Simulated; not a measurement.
# LaSn3Sb, a composed functional: a self-consistent calculation at fixed positions

Program: an electronic-structure code (development build), plane waves with its own PAW datasets. The cell is a crystal's, with a point defect. It was generated, and needn't be a real material.

## Input

Lengths are in Å, energies in eV and positions fractional. Keys for the starting density, mixing and convergence are left out.

```yaml
crystal:
  lattice:
    - [5.224302, 0.009984, 0.019561]
    - [0.009984, 5.20727, -0.032384]
    - [0.019561, -0.032384, 5.61578]
  atoms:
    - { symbol: La, position: [0.99627, 0.982772, 0.995888] }
    - { symbol: Sn, position: [0.003587, 0.489011, 0.513034] }
    - { symbol: Sn, position: [0.496713, 0.987299, 0.495359] }
    - { symbol: Sn, position: [0.507507, 0.499116, 0.009919] }
    - { symbol: Sb, position: [0.464745, 0.481025, 0.442577] }
kpoints:
  mp_grid: { grid: [2, 2, 2], shift: [0, 0, 0] }
magnetization:
  spin_polarized: false
scf:
  occupations: { method: fermi_dirac, width: 0.0303 }
hamiltonian:
  pseudopotentials: { kind: paw }
  xc:
    exchange: hjs_pbesol
    correlation: pbesol
    exx: { coeff: 0.175, omega: 0.221 }
basis:
  ecutwfc: 420
```

## Result

The hybrid ran on the mesh above. Its free energy and density were then corrected to a 4×4×3 mesh, by adding the change that a PBEsol run showed between the two meshes.

- Free energy: -30503.3171 eV per cell, -6100.6634 eV per atom (its zero depends on the PAW datasets)
- Valence electrons: 68
- k-points at the start of the run: 8
- Spin: not polarised

Electrons near each atom are the smooth valence density's integral over a sphere (radii in Å: La 1.40, Sn 1.40, Sb 1.40). The spheres may overlap, only waves up to 11 Å⁻¹ are summed, and the values aren't ionic charges.

| Atom | Electrons |
|---|---|
| La 1 | 8.02 |
| Sn 2 | 12.38 |
| Sn 3 | 12.35 |
| Sn 4 | 12.38 |
| Sb 5 | 13.65 |

Long-wave Fourier components of the smooth valence density, as its integral over the cell times exp(-iG·r), in electrons:

| h k l | d, Å | Re | Im |
|---|---|---|---|
| 0 0 1 | 5.615 | -15.6 | -4.28 |
| 1 0 0 | 5.224 | -16.0 | -2.44 |
| 0 1 0 | 5.207 | -16.3 | -0.58 |
| 0 1 -1 | 3.841 | 5.85 | -1.76 |
| 1 0 1 | 3.839 | 4.59 | 8.69 |
| 1 0 -1 | 3.811 | 6.10 | -2.29 |
| 0 1 1 | 3.796 | 4.98 | 4.98 |
| 1 1 0 | 3.695 | 5.43 | 2.36 |
| 1 -1 0 | 3.681 | 5.96 | 1.55 |
| 1 -1 1 | 3.098 | 20.8 | -7.04 |
| 1 1 -1 | 3.092 | 19.9 | 2.47 |
| 1 1 1 | 3.082 | 21.9 | -5.40 |
| 1 -1 -1 | 3.059 | 20.0 | 1.18 |
| 0 0 2 | 2.808 | 32.7 | 4.05 |

This state isn't known to be the ground state.
